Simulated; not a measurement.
# InYb, a composed functional +U: a self-consistent calculation at fixed positions

Program: an electronic-structure code (development build), plane waves with its own PAW datasets. The cell is a crystal's, with a point defect. It was generated, and needn't be a real material.

## Input

Lengths are in Å, energies in eV and positions fractional. Keys for the starting density, mixing and convergence are left out.

```yaml
crystal:
  lattice:
    - [3.564625, 0.007226, -0.013215]
    - [0.007226, 3.468306, -0.009127]
    - [-0.013215, -0.009127, 3.356605]
  atoms:
    - { symbol: In, position: [0.971732, 0.0349, 0.992683] }
    - { symbol: Yb, position: [0.491943, 0.552363, 0.396294] }
kpoints:
  mp_grid: { grid: [5, 5, 5], shift: [0.5, 0.5, 0.0] }
magnetization:
  spin_polarized: false
scf:
  occupations: { method: methfessel_paxton, width: 0.0182 }
hamiltonian:
  pseudopotentials: { kind: paw }
  xc: { exchange: pbe, correlation: pbe }
  hubbard:
    projectors: all-electron-ortho-atomic
    sites: [{ species: Yb, l: f, u: 5.54, j: 0.91 }]
basis:
  ecutwfc: 420
```

## Result

- Free energy: -19392.3078 eV per cell, -9696.1539 eV per atom (its zero depends on the PAW datasets)
- Energy extrapolated to zero smearing: -19392.3078 eV per cell
- Valence electrons: 37
- k-points at the start of the run: 63
- Spin: not polarised

Electrons near each atom are the smooth valence density's integral over a sphere (radii in Å: In 1.40, Yb 1.40). The spheres may overlap, only waves up to 11 Å⁻¹ are summed, and the values aren't ionic charges.

| Atom | Electrons |
|---|---|
| In 1 | 11.80 |
| Yb 2 | 22.39 |

Eigenvalues of the Hubbard occupation matrices (for one spin):

- Yb 2 4f: 0.98 0.99 0.99 0.99 0.99 0.99 1.00

Long-wave Fourier components of the smooth valence density, as the integral over the cell of the density times exp(-iG·r), in electrons:

| h k l | d, Å | Re | Im |
|---|---|---|---|
| 1 0 0 | 3.564 | -9.51 | 0.63 |
| 0 1 0 | 3.468 | -8.57 | 3.92 |
| 0 0 1 | 3.357 | -5.61 | -10.3 |
| 1 1 0 | 2.491 | 20.2 | -4.25 |
| 1 -1 0 | 2.481 | 19.2 | 7.77 |
| 1 0 -1 | 2.453 | 18.0 | -7.32 |
| 1 0 1 | 2.434 | 16.9 | 10.6 |
| 0 1 -1 | 2.418 | 13.8 | -13.4 |
| 0 1 1 | 2.405 | 19.4 | 3.46 |
| 1 1 -1 | 2.009 | -2.57 | 9.29 |
| 1 -1 -1 | 1.996 | -7.21 | 4.82 |
| 1 -1 1 | 1.994 | -1.98 | -8.31 |
| 1 1 1 | 1.992 | -6.53 | -4.35 |
| 2 0 0 | 1.782 | 14.0 | 2.42 |

This state isn't known to be the ground state.
